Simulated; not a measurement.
# YTe, HSE06 with spin-orbit coupling: a self-consistent calculation at fixed positions

Program: an electronic-structure code (development build), plane waves with its own PAW datasets. The cell matches entry 1539910 of the Crystallography Open Database, at 1.023 times its volume per atom.

## Input

Lengths are in Å, energies in eV and positions fractional. Keys for the starting density, mixing and convergence are left out.

```yaml
crystal:
  lattice:
    - [0.0, 3.062869, 3.062869]
    - [3.062869, 0.0, 3.062869]
    - [3.062869, 3.062869, 0.0]
  atoms:
    - { symbol: "Y", position: [0.0, 0.0, 0.0] }
    - { symbol: Te, position: [0.5, 0.5, 0.5] }
kpoints:
  mp_grid: { grid: [3, 3, 3], shift: [0, 0, 0] }
magnetization:
  noncollinear: true
  spin_orbit: true
scf:
  occupations: { method: fermi_dirac }
hamiltonian:
  pseudopotentials: { kind: paw_fr }
  xc: hse06
basis:
  ecutwfc: 420
```

## Result

The hybrid ran on the mesh above. Its free energy and density were then corrected to a 5×5×5 mesh, by adding the change that a PBE run showed between the two meshes.

- Free energy: -10835.4183 eV per cell, -5417.7092 eV per atom (its zero depends on the PAW datasets)
- Valence electrons: 27
- k-points at the start of the run: 4
- Spin: spinor wavefunctions, with every site's spin moment under 0.01 μB

Electrons near each atom are the smooth valence density's integral over a sphere (radii in Å: Y 1.40, Te 1.40). The spheres may overlap, only waves up to 11 Å⁻¹ are summed, and the values aren't ionic charges.

| Atom | Electrons |
|---|---|
| Y 1 | 8.84 |
| Te 2 | 14.32 |

Long-wave Fourier components of the smooth valence density, as its integral over the cell times exp(-iG·r), in electrons:

| h k l | d, Å | Re | Im |
|---|---|---|---|
| 0 0 1 | 3.537 | -4.58 | 0.00 |
| 0 1 0 | 3.537 | -4.58 | 0.00 |
| 1 0 0 | 3.537 | -4.58 | 0.00 |
| 1 1 1 | 3.537 | -4.58 | 0.00 |
| 0 1 1 | 3.063 | 14.9 | 0.00 |
| 1 0 1 | 3.063 | 14.9 | 0.00 |
| 1 1 0 | 3.063 | 14.9 | 0.00 |
| 0 1 -1 | 2.166 | 9.92 | 0.00 |
| 1 0 -1 | 2.166 | 9.92 | 0.00 |
| 1 1 2 | 2.166 | 9.92 | 0.00 |
| 1 2 1 | 2.166 | 9.92 | 0.00 |
| 1 -1 0 | 2.166 | 9.92 | 0.00 |
| 2 1 1 | 2.166 | 9.92 | 0.00 |
| 0 1 2 | 1.847 | -2.90 | 0.00 |

This state isn't known to be the ground state.
